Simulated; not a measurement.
# Hg2Sr3O5Cl2, PBE: a self-consistent calculation at fixed positions

Program: an electronic-structure code (development build), plane waves with its own PAW datasets. The cell is a known structure type with other elements put in, at an estimated volume. It was generated, and needn't be a real material.

## Input

Lengths are in Å, energies in eV and positions fractional. Keys for the starting density, mixing and convergence are left out.

```yaml
crystal:
  lattice:
    - [0.0, 4.142886, 0.0]
    - [4.142886, 0.0, 0.0]
    - [2.071443, 2.071443, -12.459804]
  atoms:
    - { symbol: Hg, position: [0.42101, 0.42101, 0.15798] }
    - { symbol: Hg, position: [0.57899, 0.57899, 0.84202] }
    - { symbol: Sr, position: [0.0, 0.0, 0.0] }
    - { symbol: O, position: [0.5, 0.5, 0.0] }
    - { symbol: Cl, position: [0.29498, 0.29498, 0.41004] }
    - { symbol: Cl, position: [0.70502, 0.70502, 0.58996] }
    - { symbol: O, position: [0.0901, 0.5901, 0.8198] }
    - { symbol: O, position: [0.5901, 0.0901, 0.8198] }
    - { symbol: O, position: [0.9099, 0.4099, 0.1802] }
    - { symbol: O, position: [0.4099, 0.9099, 0.1802] }
    - { symbol: Sr, position: [0.15742, 0.15742, 0.68516] }
    - { symbol: Sr, position: [0.84258, 0.84258, 0.31484] }
kpoints:
  mp_grid: { grid: [5, 5, 2], shift: [0.5, 0.5, 0.0] }
magnetization:
  spin_polarized: false
scf:
  occupations: { method: fermi_dirac }
  lower_state_search: "off"
hamiltonian:
  pseudopotentials: { kind: paw }
  xc: pbe
basis:
  ecutwfc: 420
```

## Result

- Free energy: -43260.4199 eV per cell, -3605.0350 eV per atom (its zero depends on the PAW datasets)
- Energy extrapolated to zero smearing: -43260.3750 eV per cell
- Valence electrons: 114
- k-points at the start of the run: 18
- Spin: not polarised

Electrons near each atom are the smooth valence density's integral over a sphere (radii in Å: Hg 1.40, Sr 1.40, O 0.95, Cl 1.28). The spheres may overlap, only waves up to 11 Å⁻¹ are summed, and the values aren't ionic charges.

| Atom | Electrons |
|---|---|
| Hg 1 | 19.11 |
| Hg 2 | 19.11 |
| Sr 3 | 7.92 |
| O 4 | 5.75 |
| Cl 5 | 6.22 |
| Cl 6 | 6.22 |
| O 7 | 5.64 |
| O 8 | 5.64 |
| O 9 | 5.64 |
| O 10 | 5.64 |
| Sr 11 | 8.00 |
| Sr 12 | 8.00 |

Long-wave Fourier components of the smooth valence density, as its integral over the cell times exp(-iG·r), in electrons:

| h k l | d, Å | Re | Im |
|---|---|---|---|
| 0 0 1 | 12.460 | 27.7 | 0.00 |
| 0 0 2 | 6.230 | -21.0 | 0.00 |
| 0 0 3 | 4.153 | -25.9 | 0.00 |
| 0 1 0 | 4.087 | -21.6 | 0.00 |
| 0 1 1 | 4.087 | -21.6 | 0.00 |
| 1 0 0 | 4.087 | -21.6 | 0.00 |
| 1 0 1 | 4.087 | -21.6 | 0.00 |
| 0 1 2 | 3.707 | -6.19 | 0.00 |
| 0 1 -1 | 3.707 | -6.19 | 0.00 |
| 1 0 2 | 3.707 | -6.19 | 0.00 |
| 1 0 -1 | 3.707 | -6.19 | 0.00 |
| 0 1 3 | 3.186 | 15.4 | 0.00 |
| 0 1 -2 | 3.186 | 15.4 | 0.00 |
| 1 0 3 | 3.186 | 15.4 | 0.00 |

This state isn't known to be the ground state.
